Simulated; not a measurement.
# LuCl3, PBE: a self-consistent calculation at fixed positions

Program: an electronic-structure code (development build), plane waves with its own PAW datasets. The cell is a known structure type with other elements put in, then strained and with its atoms displaced. It was generated, and needn't be a real material. It carries a charge of -1 e.

## Input

Lengths are in Å, energies in eV and positions fractional. Keys for the starting density, mixing and convergence are left out.

```yaml
crystal:
  lattice:
    - [4.729226, -0.001575, 0.001163]
    - [-0.001575, 4.735545, -0.00033]
    - [0.001163, -0.00033, 4.734548]
  atoms:
    - { symbol: Lu, position: [0.029442, 0.98048, 0.998269], spin: 0.25 }
    - { symbol: Cl, position: [0.009999, 0.476409, 0.488391], spin: 0.25 }
    - { symbol: Cl, position: [0.497167, 0.995711, 0.496966], spin: 0.25 }
    - { symbol: Cl, position: [0.502902, 0.482932, 0.024913], spin: 0.25 }
kpoints:
  mp_grid: { grid: [4, 4, 4], shift: [0.5, 0.0, 0.0] }
magnetization:
  spin_polarized: true
scf:
  occupations: { method: fermi_dirac, width: 0.0421 }
hamiltonian:
  pseudopotentials: { kind: paw }
  xc: pbe
basis:
  ecutwfc: 420
total_charge: -1.0
```

## Result

- Free energy: -17968.0416 eV per cell, -4492.0104 eV per atom (its zero depends on the PAW datasets)
- Energy extrapolated to zero smearing: -17968.0327 eV per cell
- Valence electrons: 47
- k-points at the start of the run: 32
- Spin: collinear, with every site's spin moment under 0.01 μB

Electrons near each atom are the smooth valence density's integral over a sphere (radii in Å: Lu 1.40, Cl 1.28). The spheres may overlap, only waves up to 11 Å⁻¹ are summed, and the values aren't ionic charges.

| Atom | Electrons |
|---|---|
| Lu 1 | 22.52 |
| Cl 2 | 6.22 |
| Cl 3 | 6.22 |
| Cl 4 | 6.22 |

Long-wave Fourier components of the smooth valence density, as the integral over the cell of the density times exp(-iG·r), in electrons:

| h k l | d, Å | Re | Im |
|---|---|---|---|
| 0 1 0 | 4.736 | 15.1 | 1.30 |
| 0 0 1 | 4.734 | 15.1 | -1.10 |
| 1 0 0 | 4.729 | 14.8 | -4.14 |
| 0 1 -1 | 3.348 | 14.0 | 1.24 |
| 0 1 1 | 3.348 | 13.8 | 3.29 |
| 1 -1 0 | 3.347 | 13.2 | -5.09 |
| 1 0 1 | 3.347 | 13.8 | -2.34 |
| 1 1 0 | 3.345 | 14.0 | -1.32 |
| 1 0 -1 | 3.345 | 13.7 | -3.52 |
| 1 -1 1 | 2.734 | 24.5 | -5.96 |
| 1 -1 -1 | 2.733 | 24.4 | -5.91 |
| 1 1 1 | 2.732 | 25.2 | -0.34 |
| 1 1 -1 | 2.732 | 25.2 | -0.32 |
| 0 2 0 | 2.368 | 20.8 | 4.83 |

This state isn't known to be the ground state.
